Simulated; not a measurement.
# AlAsSr4, PBE: a self-consistent calculation at fixed positions

Program: an electronic-structure code (development build), plane waves with its own PAW datasets. The cell is a known structure type with other elements put in, then strained and with its atoms displaced. It was generated, and needn't be a real material.

## Input

Lengths are in Å, energies in eV and positions fractional. Keys for the starting density, mixing and convergence are left out.

```yaml
crystal:
  lattice:
    - [-3.388649, 3.381381, 4.586995]
    - [3.376349, -3.385178, 4.580721]
    - [3.396469, 3.392997, -4.589797]
  atoms:
    - { symbol: Al, position: [0.998484, 0.010639, 0.013447] }
    - { symbol: As, position: [0.256968, 0.740808, 0.480256] }
    - { symbol: Sr, position: [0.43003, 0.390309, 0.563846] }
    - { symbol: Sr, position: [0.654107, 0.160399, 0.045293] }
    - { symbol: Sr, position: [0.865978, 0.907726, 0.527169] }
    - { symbol: Sr, position: [0.125192, 0.597154, 0.96181] }
kpoints:
  mp_grid: { grid: [4, 4, 4], shift: [0.5, 0.5, 0.0] }
magnetization:
  spin_polarized: false
scf:
  occupations: { method: fermi_dirac, width: 0.1047 }
  lower_state_search: "off"
hamiltonian:
  pseudopotentials: { kind: paw }
  xc: pbe
basis:
  ecutwfc: 420
```

## Result

- Free energy: -19569.0272 eV per cell, -3261.5045 eV per atom (its zero depends on the PAW datasets)
- Energy extrapolated to zero smearing: -19568.9111 eV per cell
- Valence electrons: 58
- k-points at the start of the run: 32
- Spin: not polarised

Electrons near each atom are the smooth valence density's integral over a sphere (radii in Å: Al 1.40, As 1.40, Sr 1.40). The spheres may overlap, only waves up to 11 Å⁻¹ are summed, and the values aren't ionic charges.

| Atom | Electrons |
|---|---|
| Al 1 | 2.18 |
| As 2 | 14.14 |
| Sr 3 | 8.10 |
| Sr 4 | 8.14 |
| Sr 5 | 8.13 |
| Sr 6 | 8.15 |

Long-wave Fourier components of the smooth valence density, as its integral over the cell times exp(-iG·r), in electrons:

| h k l | d, Å | Re | Im |
|---|---|---|---|
| 1 0 -1 | 5.455 | 3.40 | 10.9 |
| 0 1 -1 | 5.450 | -0.16 | -11.1 |
| 1 0 0 | 5.446 | 0.74 | -10.0 |
| 0 1 0 | 5.441 | -0.36 | 10.5 |
| 0 0 1 | 4.795 | -10.8 | 1.87 |
| 1 -1 0 | 4.784 | -11.4 | 2.49 |
| 1 1 -1 | 4.584 | -9.91 | 1.39 |
| 1 -1 1 | 3.387 | -8.03 | 3.86 |
| 1 -1 -1 | 3.386 | -8.32 | -4.86 |
| 1 1 -2 | 3.318 | 9.15 | 17.3 |
| 2 0 -1 | 3.312 | 9.58 | -22.1 |
| 1 1 0 | 3.309 | 15.6 | 19.6 |
| 0 2 -1 | 3.308 | 11.1 | -20.3 |
| 1 0 -2 | 2.881 | -4.97 | -12.1 |

This state isn't known to be the ground state.
